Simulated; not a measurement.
# Ba2Ti2O6, r2SCAN +U: a self-consistent calculation at fixed positions

Program: an electronic-structure code (development build), plane waves with its own PAW datasets. The cell matches entry 9016638 of the Crystallography Open Database, at 1.013 times its volume per atom.

## Input

Lengths are in Å, energies in eV and positions fractional. Keys for the starting density, mixing and convergence are left out.

```yaml
crystal:
  lattice:
    - [-4.00479524, 0.0, 0.0]
    - [0.0, -2.84992896, 2.85746168]
    - [0.0, 5.69985792, 5.71492336]
  atoms:
    - { symbol: Ba, position: [0.0, 0.0, 0.0] }
    - { symbol: Ba, position: [0.0, 0.0, 0.5] }
    - { symbol: Ti, position: [0.5, 0.5169, 0.25845] }
    - { symbol: Ti, position: [0.5, 0.5169, 0.75845] }
    - { symbol: O, position: [0.0, 0.401, 0.2005] }
    - { symbol: O, position: [0.0, 0.401, 0.7005] }
    - { symbol: O, position: [0.5, 0.9926, 0.2523] }
    - { symbol: O, position: [0.5, 0.9926, 0.7523] }
    - { symbol: O, position: [0.5, 0.5046, 0.4963] }
    - { symbol: O, position: [0.5, 0.5046, 0.9963] }
kpoints:
  mp_grid: { grid: [5, 5, 3], shift: [0.5, 0.5, 0.5] }
magnetization:
  spin_polarized: true
scf:
  occupations: { method: fermi_dirac, width: 0.013 }
hamiltonian:
  pseudopotentials: { kind: paw }
  xc: r2scan
  hubbard:
    projectors: all-electron-ortho-atomic
    sites: [{ species: Ti, l: d, u_eff: 4.23 }]
basis:
  ecutwfc: 500
```

## Result

- Free energy: -20358.3378 eV per cell, -2035.8338 eV per atom (its zero depends on the PAW datasets)
- Energy extrapolated to zero smearing: -20358.3378 eV per cell
- Valence electrons: 80
- k-points at the start of the run: 24
- Spin: collinear, with every site's spin moment under 0.01 μB

Electrons near each atom are the smooth valence density's integral over a sphere (radii in Å: Ba 1.40, Ti 1.40, O 0.95). The spheres may overlap, only waves up to 11 Å⁻¹ are summed, and the values aren't ionic charges.

| Atom | Electrons |
|---|---|
| Ba 1 | 7.51 |
| Ba 2 | 7.51 |
| Ti 3 | 11.34 |
| Ti 4 | 11.34 |
| O 5 | 5.74 |
| O 6 | 5.74 |
| O 7 | 5.75 |
| O 8 | 5.75 |
| O 9 | 5.75 |
| O 10 | 5.75 |

Long-wave Fourier components of the smooth valence density, as its integral over the cell times exp(-iG·r), in electrons:

| h k l | d, Å | Re | Im |
|---|---|---|---|
| 0 0 2 | 4.036 | -14.8 | -3.47 |
| 0 1 0 | 4.036 | -14.8 | -3.47 |
| 1 0 0 | 4.005 | -16.9 | 0.00 |
| 0 1 2 | 2.857 | 4.70 | 5.21 |
| 0 1 -2 | 2.850 | 11.0 | 0.00 |
| 1 0 2 | 2.843 | 12.5 | -7.27 |
| 1 0 -2 | 2.843 | 12.5 | 7.27 |
| 1 1 0 | 2.843 | 12.5 | -7.27 |
| 1 -1 0 | 2.843 | 12.5 | 7.27 |
| 1 1 2 | 2.326 | 9.80 | 9.78 |
| 1 -1 -2 | 2.326 | 9.80 | -9.78 |
| 1 1 -2 | 2.322 | 14.4 | 0.00 |
| 1 -1 2 | 2.322 | 14.4 | 0.00 |
| 0 0 4 | 2.018 | 25.6 | 4.16 |

This state isn't known to be the ground state.
